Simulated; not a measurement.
# Au2F12Y, PBE: a self-consistent calculation at fixed positions

Program: an electronic-structure code (development build), plane waves with its own PAW datasets. The cell is a slab in vacuum. It was generated, and needn't be a real material.

## Input

Lengths are in Å, energies in eV and positions fractional. Keys for the starting density, mixing and convergence are left out.

```yaml
crystal:
  lattice:
    - [4.905918, 0.0, 0.0]
    - [0.066148, -4.836139, 0.0]
    - [0.0, 0.0, 23.32402384]
  atoms:
    - { symbol: Au, position: [0.00042, 0.415502, 0.6348892] }
    - { symbol: Au, position: [0.496446, 0.931372, 0.44159079] }
    - { symbol: F, position: [0.756847, 0.671089, 0.62693752] }
    - { symbol: F, position: [0.222394, 0.689838, 0.44341917] }
    - { symbol: F, position: [0.27435, 0.142818, 0.6263799] }
    - { symbol: F, position: [0.779483, 0.212197, 0.44025209] }
    - { symbol: F, position: [0.008312, 0.439583, 0.55688626] }
    - { symbol: F, position: [0.481814, 0.966574, 0.51810791] }
    - { symbol: F, position: [0.947065, 0.481338, 0.37048945] }
    - { symbol: F, position: [0.441592, 0.960435, 0.36460362] }
    - { symbol: "Y", position: [0.014798, 0.938198, 0.53164279] }
    - { symbol: F, position: [0.739081, 0.177067, 0.63539638] }
    - { symbol: F, position: [0.759554, 0.68113, 0.43260234] }
    - { symbol: F, position: [0.252138, 0.687271, 0.6320941] }
    - { symbol: F, position: [0.224909, 0.216651, 0.44104859] }
kpoints:
  mp_grid: { grid: [4, 4, 1], shift: [0.0, 0.0, 0.0] }
magnetization:
  spin_polarized: false
scf:
  occupations: { method: fermi_dirac }
hamiltonian:
  pseudopotentials: { kind: paw }
  xc: pbe
basis:
  ecutwfc: 420
```

## Result

- Free energy: -39827.6052 eV per cell, -2655.1737 eV per atom (its zero depends on the PAW datasets)
- Energy extrapolated to zero smearing: -39827.4747 eV per cell
- Valence electrons: 133
- k-points at the start of the run: 10
- Spin: not polarised

Electrons near each atom are the smooth valence density's integral over a sphere (radii in Å: Au 1.40, F 0.96, Y 1.40). The spheres may overlap, only waves up to 11 Å⁻¹ are summed, and the values aren't ionic charges.

| Atom | Electrons |
|---|---|
| Au 1 | 19.99 |
| Au 2 | 19.78 |
| F 3 | 6.88 |
| F 4 | 6.78 |
| F 5 | 6.74 |
| F 6 | 6.66 |
| F 7 | 6.85 |
| F 8 | 6.86 |
| F 9 | 6.42 |
| F 10 | 6.68 |
| Y 11 | 8.47 |
| F 12 | 6.86 |
| F 13 | 6.79 |
| F 14 | 6.78 |
| F 15 | 6.70 |

Long-wave Fourier components of the smooth valence density, as its integral over the cell times exp(-iG·r), in electrons:

| h k l | d, Å | Re | Im |
|---|---|---|---|
| 0 0 1 | 23.324 | -108 | 12.3 |
| 0 0 2 | 11.662 | 49.0 | -10.6 |
| 0 0 3 | 7.775 | 10.1 | -7.71 |
| 0 0 4 | 5.831 | -39.3 | 31.8 |
| 1 0 0 | 4.905 | 10.2 | -2.34 |
| 0 1 0 | 4.836 | 6.74 | 1.18 |
| 1 0 1 | 4.800 | -5.38 | 19.9 |
| 1 0 -1 | 4.800 | -6.18 | -15.1 |
| 0 1 1 | 4.735 | -1.91 | -15.7 |
| 0 1 -1 | 4.735 | -18.1 | 9.83 |
| 0 0 5 | 4.665 | 32.2 | -45.5 |
| 1 0 2 | 4.522 | -5.27 | -28.7 |
| 1 0 -2 | 4.522 | -3.30 | 23.5 |
| 0 1 2 | 4.467 | 5.67 | 24.8 |

This state isn't known to be the ground state.
